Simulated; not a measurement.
# N6AlSr2Mo, r2SCAN: a self-consistent calculation at fixed positions

Program: an electronic-structure code (development build), plane waves with its own PAW datasets. The cell is a known structure type with other elements put in, then strained and with its atoms displaced. It was generated, and needn't be a real material.

## Input

Lengths are in Å, energies in eV and positions fractional. Keys for the starting density, mixing and convergence are left out.

```yaml
crystal:
  lattice:
    - [0.059085, 3.961971, 3.985142]
    - [4.018678, 0.018922, 4.025304]
    - [4.052654, 4.036109, -0.015053]
  atoms:
    - { symbol: "N", position: [0.755325, 0.246447, 0.244242] }
    - { symbol: "N", position: [0.248234, 0.757163, 0.247608] }
    - { symbol: "N", position: [0.254752, 0.748783, 0.750409] }
    - { symbol: "N", position: [0.753915, 0.251445, 0.752831] }
    - { symbol: "N", position: [0.247996, 0.258471, 0.743824] }
    - { symbol: "N", position: [0.744506, 0.758911, 0.256736] }
    - { symbol: Al, position: [0.513813, 0.501661, 0.484123] }
    - { symbol: Sr, position: [0.256587, 0.240245, 0.251913] }
    - { symbol: Sr, position: [0.744172, 0.751373, 0.751936] }
    - { symbol: Mo, position: [0.003775, 0.998441, 0.995184] }
kpoints:
  mp_grid: { grid: [4, 4, 4], shift: [0.0, 0.0, 0.0] }
magnetization:
  spin_polarized: false
scf:
  occupations: { method: fermi_dirac }
  lower_state_search: "off"
hamiltonian:
  pseudopotentials: { kind: paw }
  xc: r2scan
basis:
  ecutwfc: 500
```

## Result

- Free energy: -14929.6801 eV per cell, -1492.9680 eV per atom (its zero depends on the PAW datasets)
- Energy extrapolated to zero smearing: -14929.5624 eV per cell
- Valence electrons: 67
- k-points at the start of the run: 36
- Spin: not polarised

Electrons near each atom are the smooth valence density's integral over a sphere (radii in Å: N 1.02, Al 1.40, Sr 1.40, Mo 1.40). The spheres may overlap, only waves up to 11 Å⁻¹ are summed, and the values aren't ionic charges.

| Atom | Electrons |
|---|---|
| N 1 | 4.79 |
| N 2 | 4.78 |
| N 3 | 4.76 |
| N 4 | 4.78 |
| N 5 | 4.74 |
| N 6 | 4.79 |
| Al 7 | 3.17 |
| Sr 8 | 8.07 |
| Sr 9 | 8.07 |
| Mo 10 | 13.50 |

Long-wave Fourier components of the smooth valence density, as its integral over the cell times exp(-iG·r), in electrons:

| h k l | d, Å | Re | Im |
|---|---|---|---|
| 0 0 1 | 4.669 | 8.98 | 0.16 |
| 1 1 1 | 4.646 | 9.67 | 0.16 |
| 0 1 0 | 4.617 | 9.68 | 0.14 |
| 1 0 0 | 4.555 | 8.47 | -0.12 |
| 1 1 0 | 4.012 | 6.54 | -0.70 |
| 0 1 1 | 4.005 | 6.52 | -0.64 |
| 1 0 1 | 3.989 | 6.55 | 0.38 |
| 1 1 2 | 2.860 | 9.74 | 0.29 |
| 0 1 -1 | 2.849 | 9.69 | 0.64 |
| 1 2 1 | 2.844 | 9.65 | 0.59 |
| 1 0 -1 | 2.825 | 9.53 | -0.27 |
| 2 1 1 | 2.809 | 9.43 | 0.13 |
| 1 -1 0 | 2.794 | 9.30 | 0.16 |
| 1 2 2 | 2.432 | 6.15 | 0.31 |

This state isn't known to be the ground state.
